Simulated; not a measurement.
# V2Be4, PBE: a self-consistent calculation at fixed positions

Program: an electronic-structure code (development build), plane waves with its own PAW datasets. The cell is a known structure type with other elements put in, at an estimated volume. It was generated, and needn't be a real material.

## Input

Lengths are in Å, energies in eV and positions fractional. Keys for the starting density, mixing and convergence are left out.

```yaml
crystal:
  lattice:
    - [0.0, 3.131059, 3.131059]
    - [3.131059, 0.0, 3.131059]
    - [3.131059, 3.131059, 0.0]
  atoms:
    - { symbol: V, position: [0.0, 0.0, 0.0] }
    - { symbol: V, position: [0.25, 0.25, 0.25] }
    - { symbol: Be, position: [0.625, 0.625, 0.625] }
    - { symbol: Be, position: [0.125, 0.625, 0.625] }
    - { symbol: Be, position: [0.625, 0.625, 0.125] }
    - { symbol: Be, position: [0.625, 0.125, 0.625] }
kpoints:
  mp_grid: { grid: [5, 5, 5], shift: [0.0, 0.0, 0.0] }
magnetization:
  spin_polarized: false
scf:
  occupations: { method: fermi_dirac, width: 0.0568 }
  lower_state_search: "off"
hamiltonian:
  pseudopotentials: { kind: paw }
  xc: pbe
basis:
  ecutwfc: 420
```

## Result

- Free energy: -6197.1243 eV per cell, -1032.8540 eV per atom (its zero depends on the PAW datasets)
- Energy extrapolated to zero smearing: -6197.1029 eV per cell
- Valence electrons: 34
- k-points at the start of the run: 10
- Spin: not polarised

Electrons near each atom are the smooth valence density's integral over a sphere (radii in Å: V 1.40, Be 1.31). The spheres may overlap, only waves up to 11 Å⁻¹ are summed, and the values aren't ionic charges.

| Atom | Electrons |
|---|---|
| V 1 | 12.28 |
| V 2 | 12.28 |
| Be 3 | 2.32 |
| Be 4 | 2.32 |
| Be 5 | 2.32 |
| Be 6 | 2.32 |

Long-wave Fourier components of the smooth valence density, as the integral over the cell of the density times exp(-iG·r), in electrons:

| h k l | d, Å | Re | Im |
|---|---|---|---|
| 0 0 1 | 3.615 | 8.11 | -8.11 |
| 0 1 0 | 3.615 | 8.11 | -8.11 |
| 1 0 0 | 3.615 | 8.11 | -8.11 |
| 1 1 1 | 3.615 | 8.11 | 8.11 |
| 1 2 1 | 2.214 | 12.6 | 0.00 |
| 2 1 1 | 2.214 | 12.6 | 0.00 |
| 0 1 -1 | 2.214 | 12.6 | 0.00 |
| 1 0 -1 | 2.214 | 12.6 | 0.00 |
| 1 1 2 | 2.214 | 12.6 | 0.00 |
| 1 -1 0 | 2.214 | 12.6 | 0.00 |
| 0 1 2 | 1.888 | 5.29 | 5.29 |
| 0 2 1 | 1.888 | 5.29 | 5.29 |
| 1 0 2 | 1.888 | 5.29 | 5.29 |
| 1 1 -1 | 1.888 | 5.29 | -5.29 |

This state isn't known to be the ground state.
